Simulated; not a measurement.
# Sn2Ni2, HSE06: a self-consistent calculation at fixed positions

Program: an electronic-structure code (development build), plane waves with its own PAW datasets. The cell is a crystal's, with a point defect. It was generated, and needn't be a real material.

## Input

Lengths are in Å, energies in eV and positions fractional. Keys for the starting density, mixing and convergence are left out.

```yaml
crystal:
  lattice:
    - [0.046369, 4.433968, -0.010941]
    - [4.422017, 0.046369, -0.129347]
    - [2.382027, 2.252673, -5.237482]
  atoms:
    - { symbol: Sn, position: [0.373407, 0.329374, 0.280948] }
    - { symbol: Sn, position: [0.591427, 0.609341, 0.751739] }
    - { symbol: Ni, position: [0.734215, 0.272063, 0.489496], spin: 2.0 }
    - { symbol: Ni, position: [0.254718, 0.775508, 0.477429], spin: 2.0 }
kpoints:
  mp_grid: { grid: [3, 3, 2], shift: [0, 0, 0] }
magnetization:
  spin_polarized: true
scf:
  occupations: { method: fermi_dirac }
hamiltonian:
  pseudopotentials: { kind: paw }
  xc: hse06
basis:
  ecutwfc: 420
```

## Result

The hybrid ran on the mesh above. Its free energy and density were then corrected to a 5×5×4 mesh, by adding the change that a PBE run showed between the two meshes.

- Free energy: -23730.1418 eV per cell, -5932.5355 eV per atom (its zero depends on the PAW datasets)
- Valence electrons: 64
- k-points at the start of the run: 10
- Spin: collinear, with every site's spin moment under 0.01 μB

Electrons near each atom are the smooth valence density's integral over a sphere (radii in Å: Sn 1.40, Ni 1.38). The spheres may overlap, only waves up to 11 Å⁻¹ are summed, and the values aren't ionic charges.

| Atom | Electrons |
|---|---|
| Sn 1 | 12.54 |
| Sn 2 | 12.27 |
| Ni 3 | 17.68 |
| Ni 4 | 17.77 |

Long-wave Fourier components of the smooth valence density, as the integral over the cell of the density times exp(-iG·r), in electrons:

| h k l | d, Å | Re | Im |
|---|---|---|---|
| 0 0 1 | 5.161 | -34.4 | -3.18 |
| 0 1 1 | 4.147 | -13.5 | -1.32 |
| 1 0 1 | 4.079 | -10.4 | 0.05 |
| 1 0 0 | 4.067 | -17.5 | -1.79 |
| 0 1 0 | 3.978 | -12.0 | -2.48 |
| 1 1 1 | 3.162 | -11.4 | 3.70 |
| 1 -1 0 | 3.097 | -10.8 | -6.47 |
| 0 1 2 | 2.793 | 10.0 | -0.19 |
| 1 1 2 | 2.751 | 23.3 | 2.12 |
| 1 0 2 | 2.723 | 13.2 | -1.17 |
| 1 0 -1 | 2.713 | 12.9 | 2.00 |
| 1 -1 -1 | 2.701 | 27.3 | 2.16 |
| 1 1 0 | 2.644 | 25.5 | -2.91 |
| 0 1 -1 | 2.641 | 10.1 | 3.80 |

This state isn't known to be the ground state.
